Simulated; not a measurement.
# Nd6Ge6, r2SCAN: a self-consistent calculation at fixed positions

Program: an electronic-structure code (development build), plane waves with its own PAW datasets. The cell is a known structure type with other elements put in, at an estimated volume. It was generated, and needn't be a real material.

## Input

Lengths are in Å, energies in eV and positions fractional. Keys for the starting density, mixing and convergence are left out.

```yaml
crystal:
  lattice:
    - [6.235672, 6.201288, 0.0]
    - [6.235672, -6.201288, 0.0]
    - [0.0, 0.0, -4.225411]
  atoms:
    - { symbol: Nd, position: [0.68362, 0.97786, 0.75] }
    - { symbol: Nd, position: [0.31638, 0.02214, 0.25] }
    - { symbol: Nd, position: [0.97786, 0.68362, 0.25] }
    - { symbol: Nd, position: [0.02214, 0.31638, 0.75] }
    - { symbol: Nd, position: [0.33632, 0.66368, 0.75] }
    - { symbol: Nd, position: [0.66368, 0.33632, 0.25] }
    - { symbol: Ge, position: [0.05919, 0.94081, 0.75] }
    - { symbol: Ge, position: [0.94081, 0.05919, 0.25] }
    - { symbol: Ge, position: [0.40512, 0.28838, 0.75] }
    - { symbol: Ge, position: [0.59488, 0.71162, 0.25] }
    - { symbol: Ge, position: [0.28838, 0.40512, 0.25] }
    - { symbol: Ge, position: [0.71162, 0.59488, 0.75] }
kpoints:
  mp_grid: { grid: [2, 2, 4], shift: [0.0, 0.0, 0.0] }
magnetization:
  spin_polarized: false
scf:
  occupations: { method: gaussian, width: 0.1438 }
hamiltonian:
  pseudopotentials: { kind: paw }
  xc: r2scan
basis:
  ecutwfc: 500
```

## Result

- Free energy: -69879.1645 eV per cell, -5823.2637 eV per atom (its zero depends on the PAW datasets)
- Energy extrapolated to zero smearing: -69878.6961 eV per cell
- Valence electrons: 168
- k-points at the start of the run: 12 (the crystal's symmetry wasn't imposed)
- Spin: not polarised

Electrons near each atom are the smooth valence density's integral over a sphere (radii in Å: Nd 1.40, Ge 1.40). The spheres may overlap, only waves up to 11 Å⁻¹ are summed, and the values aren't ionic charges.

| Atom | Electrons |
|---|---|
| Nd 1 | 11.47 |
| Nd 2 | 11.47 |
| Nd 3 | 11.47 |
| Nd 4 | 11.47 |
| Nd 5 | 11.49 |
| Nd 6 | 11.49 |
| Ge 7 | 13.05 |
| Ge 8 | 13.05 |
| Ge 9 | 12.99 |
| Ge 10 | 12.99 |
| Ge 11 | 12.99 |
| Ge 12 | 12.99 |

Long-wave Fourier components of the smooth valence density, as its integral over the cell times exp(-iG·r), in electrons:

| h k l | d, Å | Re | Im |
|---|---|---|---|
| 0 1 0 | 8.794 | -1.84 | 0.00 |
| 1 0 0 | 8.794 | -1.84 | 0.00 |
| 1 1 0 | 6.236 | 6.51 | 0.00 |
| 1 -1 0 | 6.201 | 33.3 | 0.00 |
| 0 2 0 | 4.397 | 1.69 | 0.00 |
| 2 0 0 | 4.397 | 1.69 | 0.00 |
| 1 2 0 | 3.942 | 30.9 | 0.00 |
| 2 1 0 | 3.942 | 30.9 | 0.00 |
| 1 -2 0 | 3.924 | -0.15 | 0.00 |
| 2 -1 0 | 3.924 | -0.15 | 0.00 |
| 0 1 1 | 3.809 | -0.36 | 0.04 |
| 0 1 -1 | 3.809 | 0.36 | 0.04 |
| 1 0 1 | 3.809 | 0.36 | -0.04 |
| 1 0 -1 | 3.809 | -0.36 | -0.04 |

This state isn't known to be the ground state.
